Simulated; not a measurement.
# Tl3Se3Br, a composed functional: a self-consistent calculation at fixed positions

Program: an electronic-structure code (development build), plane waves with its own PAW datasets. The cell is a slab in vacuum. It was generated, and needn't be a real material.

## Input

Lengths are in Å, energies in eV and positions fractional. Keys for the starting density, mixing and convergence are left out.

```yaml
crystal:
  lattice:
    - [6.440446, 0.0, 0.0]
    - [2.882635, 6.804484, 0.0]
    - [0.0, 0.0, 12.428954]
  atoms:
    - { symbol: Tl, position: [0.987012, 0.614357, 0.337542] }
    - { symbol: Tl, position: [0.396676, 0.806564, 0.18055] }
    - { symbol: Tl, position: [0.908193, 0.302976, 0.076109] }
    - { symbol: Se, position: [0.991022, 0.05292, 0.332377] }
    - { symbol: Se, position: [0.407882, 0.246877, 0.179763] }
    - { symbol: Se, position: [0.901778, 0.751591, 0.08074] }
    - { symbol: Br, position: [0.601565, 0.150597, 0.33478] }
kpoints:
  mp_grid: { grid: [3, 3, 1], shift: [0.0, 0.0, 0.0] }
magnetization:
  spin_polarized: false
scf:
  occupations: { method: fermi_dirac, width: 0.0501 }
  lower_state_search: "off"
hamiltonian:
  pseudopotentials: { kind: paw }
  xc: { exchange: { pbe: 0.29, rpbe: 0.71 }, correlation: lda }
basis:
  ecutwfc: 420
```

## Result

- Free energy: -54015.3966 eV per cell, -7716.4852 eV per atom (its zero depends on the PAW datasets)
- Energy extrapolated to zero smearing: -54015.3938 eV per cell
- Valence electrons: 94
- k-points at the start of the run: 5
- Spin: not polarised

Electrons near each atom are the smooth valence density's integral over a sphere (radii in Å: Tl 1.40, Se 1.40, Br 1.40). The spheres may overlap, only waves up to 11 Å⁻¹ are summed, and the values aren't ionic charges.

| Atom | Electrons |
|---|---|
| Tl 1 | 11.13 |
| Tl 2 | 11.15 |
| Tl 3 | 11.13 |
| Se 4 | 14.95 |
| Se 5 | 15.00 |
| Se 6 | 14.78 |
| Br 7 | 6.23 |

Long-wave Fourier components of the smooth valence density, as its integral over the cell times exp(-iG·r), in electrons:

| h k l | d, Å | Re | Im |
|---|---|---|---|
| 0 0 1 | 12.429 | 19.1 | -68.4 |
| 0 1 0 | 6.804 | 9.62 | -1.98 |
| 0 0 2 | 6.215 | -17.2 | -13.8 |
| 0 1 1 | 5.969 | -8.81 | -6.93 |
| 0 1 -1 | 5.969 | -2.05 | 12.6 |
| 1 0 0 | 5.930 | 21.0 | 4.85 |
| 1 1 0 | 5.707 | -5.33 | 11.1 |
| 1 0 1 | 5.352 | -2.97 | -5.06 |
| 1 0 -1 | 5.352 | 0.99 | 12.9 |
| 1 1 1 | 5.187 | -0.49 | 0.84 |
| 1 1 -1 | 5.187 | -18.2 | -4.05 |
| 0 1 2 | 4.589 | -6.45 | 12.3 |
| 0 1 -2 | 4.589 | -10.6 | -0.69 |
| 1 0 2 | 4.290 | 9.89 | 28.2 |

This state isn't known to be the ground state.
